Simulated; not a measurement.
# ZrOs, r2SCAN: a self-consistent calculation at fixed positions

Program: an electronic-structure code (development build), plane waves with its own PAW datasets. The cell is a known structure type with other elements put in, at an estimated volume. It was generated, and needn't be a real material.

## Input

Lengths are in Å, energies in eV and positions fractional. Keys for the starting density, mixing and convergence are left out.

```yaml
crystal:
  lattice:
    - [0.0, 2.438211, 2.438211]
    - [2.438211, 0.0, 2.438211]
    - [2.438211, 2.438211, 0.0]
  atoms:
    - { symbol: Zr, position: [0.0, 0.0, 0.0] }
    - { symbol: Os, position: [0.5, 0.5, 0.5] }
kpoints:
  mp_grid: { grid: [6, 6, 6], shift: [0.0, 0.0, 0.0] }
magnetization:
  spin_polarized: false
scf:
  occupations: { method: fermi_dirac, width: 0.0177 }
  lower_state_search: "off"
hamiltonian:
  pseudopotentials: { kind: paw }
  xc: r2scan
basis:
  ecutwfc: 500
```

## Result

- Free energy: -15589.7186 eV per cell, -7794.8593 eV per atom (its zero depends on the PAW datasets)
- Energy extrapolated to zero smearing: -15589.7178 eV per cell
- Valence electrons: 28
- k-points at the start of the run: 16
- Spin: not polarised

Electrons near each atom are the smooth valence density's integral over a sphere (radii in Å: Zr 1.40, Os 1.40). The spheres may overlap, only waves up to 11 Å⁻¹ are summed, and the values aren't ionic charges.

| Atom | Electrons |
|---|---|
| Zr 1 | 11.23 |
| Os 2 | 15.84 |

Long-wave Fourier components of the smooth valence density, as its integral over the cell times exp(-iG·r), in electrons:

| h k l | d, Å | Re | Im |
|---|---|---|---|
| 0 0 1 | 2.815 | -3.08 | 0.00 |
| 0 1 0 | 2.815 | -3.08 | 0.00 |
| 1 0 0 | 2.815 | -3.08 | 0.00 |
| 1 1 1 | 2.815 | -3.08 | 0.00 |
| 0 1 1 | 2.438 | 11.7 | 0.00 |
| 1 0 1 | 2.438 | 11.7 | 0.00 |
| 1 1 0 | 2.438 | 11.7 | 0.00 |
| 0 1 -1 | 1.724 | 5.93 | 0.00 |
| 1 0 -1 | 1.724 | 5.93 | 0.00 |
| 1 1 2 | 1.724 | 5.93 | 0.00 |
| 1 2 1 | 1.724 | 5.93 | 0.00 |
| 1 -1 0 | 1.724 | 5.93 | 0.00 |
| 2 1 1 | 1.724 | 5.93 | 0.00 |
| 0 1 2 | 1.470 | -1.08 | 0.00 |

This state isn't known to be the ground state.
